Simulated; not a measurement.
# Zn12Zr, r2SCAN: a self-consistent calculation at fixed positions

Program: an electronic-structure code (development build), plane waves with its own PAW datasets. The cell is a known structure type with other elements put in, at an estimated volume. It was generated, and needn't be a real material.

## Input

Lengths are in Å, energies in eV and positions fractional. Keys for the starting density, mixing and convergence are left out.

```yaml
crystal:
  lattice:
    - [0.0, 0.0, 5.130599]
    - [4.391262, -4.391262, 2.5653]
    - [4.391262, 4.391262, -2.5653]
  atoms:
    - { symbol: Zn, position: [0.0, 0.353, 0.353] }
    - { symbol: Zn, position: [0.353, 0.647, 0.353] }
    - { symbol: Zn, position: [0.0, 0.647, 0.647] }
    - { symbol: Zn, position: [0.647, 0.353, 0.647] }
    - { symbol: Zn, position: [0.5, 0.793, 0.793] }
    - { symbol: Zn, position: [0.293, 0.207, 0.793] }
    - { symbol: Zn, position: [0.5, 0.207, 0.207] }
    - { symbol: Zn, position: [0.707, 0.793, 0.207] }
    - { symbol: Zn, position: [0.5, 0.0, 0.5] }
    - { symbol: Zn, position: [0.5, 0.5, 0.0] }
    - { symbol: Zn, position: [0.0, 0.0, 0.5] }
    - { symbol: Zn, position: [0.0, 0.5, 0.0] }
    - { symbol: Zr, position: [0.0, 0.0, 0.0] }
kpoints:
  mp_grid: { grid: [4, 3, 3], shift: [0.0, 0.0, 0.0] }
magnetization:
  spin_polarized: false
scf:
  occupations: { method: fermi_dirac }
  lower_state_search: "off"
hamiltonian:
  pseudopotentials: { kind: paw }
  xc: r2scan
basis:
  ecutwfc: 500
```

## Result

- Free energy: -44104.8249 eV per cell, -3392.6788 eV per atom (its zero depends on the PAW datasets)
- Energy extrapolated to zero smearing: -44104.7646 eV per cell
- Valence electrons: 156
- k-points at the start of the run: 14
- Spin: not polarised

Electrons near each atom are the smooth valence density's integral over a sphere (radii in Å: Zn 1.40, Zr 1.40). The spheres may overlap, only waves up to 11 Å⁻¹ are summed, and the values aren't ionic charges.

| Atom | Electrons |
|---|---|
| Zn 1 | 11.28 |
| Zn 2 | 11.28 |
| Zn 3 | 11.28 |
| Zn 4 | 11.28 |
| Zn 5 | 11.47 |
| Zn 6 | 11.47 |
| Zn 7 | 11.47 |
| Zn 8 | 11.47 |
| Zn 9 | 11.56 |
| Zn 10 | 11.56 |
| Zn 11 | 11.56 |
| Zn 12 | 11.56 |
| Zr 13 | 9.84 |

Long-wave Fourier components of the smooth valence density, as its integral over the cell times exp(-iG·r), in electrons:

| h k l | d, Å | Re | Im |
|---|---|---|---|
| 0 0 1 | 6.210 | -4.74 | 0.00 |
| 0 1 0 | 6.210 | -4.74 | 0.00 |
| 1 1 -1 | 4.430 | -9.08 | 0.00 |
| 1 0 0 | 4.430 | -9.09 | 0.00 |
| 1 0 -1 | 4.430 | -9.09 | 0.00 |
| 1 1 0 | 4.430 | -9.09 | 0.00 |
| 0 1 -1 | 4.391 | -14.3 | 0.00 |
| 0 1 1 | 4.391 | -14.3 | 0.00 |
| 1 0 1 | 3.119 | 1.13 | 0.00 |
| 1 0 -2 | 3.119 | 1.13 | 0.00 |
| 1 1 1 | 3.119 | 1.14 | 0.00 |
| 1 1 -2 | 3.119 | 1.13 | 0.00 |
| 1 2 -1 | 3.119 | 1.13 | 0.00 |
| 1 -1 0 | 3.119 | 1.13 | 0.00 |

This state isn't known to be the ground state.
